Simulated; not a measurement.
# N4Be4Ca2, a composed functional: a self-consistent calculation at fixed positions

Program: an electronic-structure code (development build), plane waves with its own PAW datasets. The cell matches entry 1535033 of the Crystallography Open Database, at 1.043 times its volume per atom.

## Input

Lengths are in Å, energies in eV and positions fractional. Keys for the starting density, mixing and convergence are left out.

```yaml
crystal:
  lattice:
    - [-2.819835, 2.819835, 3.488199]
    - [2.819835, -2.819835, 3.488199]
    - [2.819835, 2.819835, -3.488199]
  atoms:
    - { symbol: "N", position: [0.3312, 0.8312, 0.1624] }
    - { symbol: "N", position: [0.8312, 0.6688, 0.5] }
    - { symbol: "N", position: [0.6688, 0.1688, 0.8376] }
    - { symbol: "N", position: [0.1688, 0.3312, 0.5] }
    - { symbol: Be, position: [0.8794, 0.3794, 0.2588] }
    - { symbol: Be, position: [0.3794, 0.1206, 0.5] }
    - { symbol: Be, position: [0.1206, 0.6206, 0.7412] }
    - { symbol: Be, position: [0.6206, 0.8794, 0.5] }
    - { symbol: Ca, position: [0.25, 0.25, 0.0] }
    - { symbol: Ca, position: [0.75, 0.75, 0.0] }
kpoints:
  mp_grid: { grid: [3, 3, 3], shift: [0, 0, 0] }
magnetization:
  spin_polarized: false
scf:
  occupations: { method: fermi_dirac }
hamiltonian:
  pseudopotentials: { kind: paw }
  xc:
    exchange: pbe
    correlation: pbe
    exx: { coeff: 0.456, omega: 0.289 }
basis:
  ecutwfc: 420
```

## Result

The hybrid ran on the mesh above. Its free energy and density were then corrected to a 4×4×5 mesh, by adding the change that a PBE run showed between the two meshes.

- Free energy: -5554.7862 eV per cell, -555.4786 eV per atom (its zero depends on the PAW datasets)
- Valence electrons: 48
- k-points at the start of the run: 6
- Spin: not polarised

Electrons near each atom are the smooth valence density's integral over a sphere (radii in Å: N 1.02, Be 1.31, Ca 1.40). The spheres may overlap, only waves up to 11 Å⁻¹ are summed, and the values aren't ionic charges.

| Atom | Electrons |
|---|---|
| N 1 | 5.08 |
| N 2 | 5.08 |
| N 3 | 5.08 |
| N 4 | 5.08 |
| Be 5 | 3.73 |
| Be 6 | 3.73 |
| Be 7 | 3.73 |
| Be 8 | 3.73 |
| Ca 9 | 8.42 |
| Ca 10 | 8.42 |

Long-wave Fourier components of the smooth valence density, as its integral over the cell times exp(-iG·r), in electrons:

| h k l | d, Å | Re | Im |
|---|---|---|---|
| 0 0 1 | 3.988 | 7.68 | 0.00 |
| 1 -1 0 | 3.988 | 7.68 | 0.00 |
| 1 1 -1 | 3.488 | 6.57 | 0.00 |
| 1 -1 1 | 2.820 | 3.64 | 0.00 |
| 1 -1 -1 | 2.820 | 3.64 | 0.00 |
| 0 2 -1 | 2.626 | -13.8 | 0.00 |
| 1 1 0 | 2.626 | -13.8 | 0.00 |
| 1 1 -2 | 2.626 | -13.8 | 0.00 |
| 2 0 -1 | 2.626 | -13.8 | 0.00 |
| 0 1 1 | 2.372 | 7.63 | 0.00 |
| 0 1 -2 | 2.372 | -7.63 | 0.00 |
| 1 0 1 | 2.372 | -7.63 | 0.00 |
| 1 0 -2 | 2.372 | 7.63 | 0.00 |
| 1 -2 0 | 2.372 | -7.63 | 0.00 |

This state isn't known to be the ground state.
